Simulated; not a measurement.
# Sb4F12, r2SCAN: a self-consistent calculation at fixed positions

Program: an electronic-structure code (development build), plane waves with its own PAW datasets. The cell is a known structure type with other elements put in, then strained and with its atoms displaced. It was generated, and needn't be a real material.

## Input

Lengths are in Å, energies in eV and positions fractional. Keys for the starting density, mixing and convergence are left out.

```yaml
crystal:
  lattice:
    - [6.593353, -0.039024, 0.304006]
    - [-0.041895, 7.012874, -0.12567]
    - [0.207876, -0.080045, 4.432122]
  atoms:
    - { symbol: Sb, position: [0.356086, 0.237533, 0.042514] }
    - { symbol: Sb, position: [0.103009, 0.750857, 0.566159] }
    - { symbol: Sb, position: [0.855794, 0.234864, 0.44] }
    - { symbol: Sb, position: [0.621871, 0.760838, 0.985778] }
    - { symbol: F, position: [0.530358, 0.245298, 0.617617] }
    - { symbol: F, position: [0.985817, 0.765471, 0.102019] }
    - { symbol: F, position: [0.036017, 0.274204, 0.926022] }
    - { symbol: F, position: [0.510616, 0.742278, 0.438501] }
    - { symbol: F, position: [0.184064, 0.061801, 0.381042] }
    - { symbol: F, position: [0.341347, 0.948566, 0.872421] }
    - { symbol: F, position: [0.668136, 0.414572, 0.128331] }
    - { symbol: F, position: [0.849479, 0.562649, 0.642253] }
    - { symbol: F, position: [0.845722, 0.934941, 0.629682] }
    - { symbol: F, position: [0.642587, 0.069133, 0.158793] }
    - { symbol: F, position: [0.316571, 0.57242, 0.874499] }
    - { symbol: F, position: [0.157572, 0.442421, 0.372788] }
kpoints:
  mp_grid: { grid: [3, 3, 4], shift: [0.0, 0.0, 0.0] }
magnetization:
  spin_polarized: false
scf:
  occupations: { method: fermi_dirac, width: 0.1115 }
  lower_state_search: "off"
hamiltonian:
  pseudopotentials: { kind: paw }
  xc: r2scan
basis:
  ecutwfc: 500
```

## Result

- Free energy: -35715.0018 eV per cell, -2232.1876 eV per atom (its zero depends on the PAW datasets)
- Energy extrapolated to zero smearing: -35715.0018 eV per cell
- Valence electrons: 144
- k-points at the start of the run: 19
- Spin: not polarised

Electrons near each atom are the smooth valence density's integral over a sphere (radii in Å: Sb 1.40, F 0.96). The spheres may overlap, only waves up to 11 Å⁻¹ are summed, and the values aren't ionic charges.

| Atom | Electrons |
|---|---|
| Sb 1 | 12.81 |
| Sb 2 | 12.72 |
| Sb 3 | 12.58 |
| Sb 4 | 12.64 |
| F 5 | 6.76 |
| F 6 | 6.71 |
| F 7 | 6.71 |
| F 8 | 6.73 |
| F 9 | 6.75 |
| F 10 | 6.75 |
| F 11 | 6.71 |
| F 12 | 6.75 |
| F 13 | 6.77 |
| F 14 | 6.76 |
| F 15 | 6.70 |
| F 16 | 6.74 |

Long-wave Fourier components of the smooth valence density, as the integral over the cell of the density times exp(-iG·r), in electrons:

| h k l | d, Å | Re | Im |
|---|---|---|---|
| 0 1 0 | 7.009 | 3.09 | -0.78 |
| 1 0 0 | 6.572 | 1.10 | 0.34 |
| 1 -1 0 | 4.817 | -2.30 | -2.24 |
| 1 1 0 | 4.772 | -4.67 | 3.16 |
| 0 0 1 | 4.416 | 0.81 | -0.78 |
| 1 0 1 | 3.833 | -19.9 | -2.90 |
| 0 1 -1 | 3.797 | 12.4 | 0.14 |
| 0 1 1 | 3.678 | -13.6 | -3.12 |
| 1 0 -1 | 3.518 | -25.4 | -6.02 |
| 0 2 0 | 3.505 | -29.7 | -0.40 |
| 1 -1 1 | 3.415 | 18.1 | -0.34 |
| 1 1 1 | 3.313 | -21.3 | -2.21 |
| 2 0 0 | 3.286 | -0.15 | -4.34 |
| 1 1 -1 | 3.173 | -16.2 | -2.96 |

This state isn't known to be the ground state.
